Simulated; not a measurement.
# HPd, PBE: a self-consistent calculation at fixed positions

Program: an electronic-structure code (development build), plane waves with its own PAW datasets. The cell is strained, with displaced atoms. It was generated, and needn't be a real material.

## Input

Lengths are in Å, energies in eV and positions fractional. Keys for the starting density, mixing and convergence are left out.

```yaml
crystal:
  lattice:
    - [0.00114, 1.996021, 2.023358]
    - [2.03391, -0.017209, 2.041706]
    - [2.024406, 2.004866, -0.007705]
  atoms:
    - { symbol: H, position: [0.982447, 0.009957, 0.015246] }
    - { symbol: Pd, position: [0.502557, 0.546268, 0.41349] }
kpoints:
  mp_grid: { grid: [8, 8, 8], shift: [0.0, 0.5, 0.5] }
magnetization:
  spin_polarized: false
scf:
  occupations: { method: fermi_dirac, width: 0.0816 }
  lower_state_search: "off"
hamiltonian:
  pseudopotentials: { kind: paw }
  xc: pbe
basis:
  ecutwfc: 420
```

## Result

- Free energy: -6988.8005 eV per cell, -3494.4002 eV per atom (its zero depends on the PAW datasets)
- Energy extrapolated to zero smearing: -6988.7959 eV per cell
- Valence electrons: 19
- k-points at the start of the run: 256
- Spin: not polarised

Electrons near each atom are the smooth valence density's integral over a sphere (radii in Å: H 0.66, Pd 1.40). The spheres may overlap, only waves up to 11 Å⁻¹ are summed, and the values aren't ionic charges.

| Atom | Electrons |
|---|---|
| H 1 | 0.64 |
| Pd 2 | 17.53 |

Long-wave Fourier components of the smooth valence density, as the integral over the cell of the density times exp(-iG·r), in electrons:

| h k l | d, Å | Re | Im |
|---|---|---|---|
| 0 1 0 | 2.355 | -8.35 | 2.62 |
| 0 0 1 | 2.341 | -7.34 | -4.80 |
| 1 1 1 | 2.329 | -8.37 | -2.17 |
| 1 0 0 | 2.327 | -8.62 | 0.20 |
| 1 1 0 | 2.036 | 7.64 | -2.28 |
| 0 1 1 | 2.029 | 7.70 | 1.83 |
| 1 0 1 | 2.009 | 6.83 | 3.76 |
| 1 2 1 | 1.441 | 4.00 | -0.23 |
| 0 1 -1 | 1.439 | 2.74 | -2.79 |
| 1 0 -1 | 1.433 | 3.37 | -1.94 |
| 1 -1 0 | 1.430 | 3.78 | 1.04 |
| 1 1 2 | 1.425 | 2.81 | 2.56 |
| 2 1 1 | 1.421 | 3.77 | 0.81 |
| 1 2 0 | 1.232 | -1.76 | 1.28 |

This state isn't known to be the ground state.
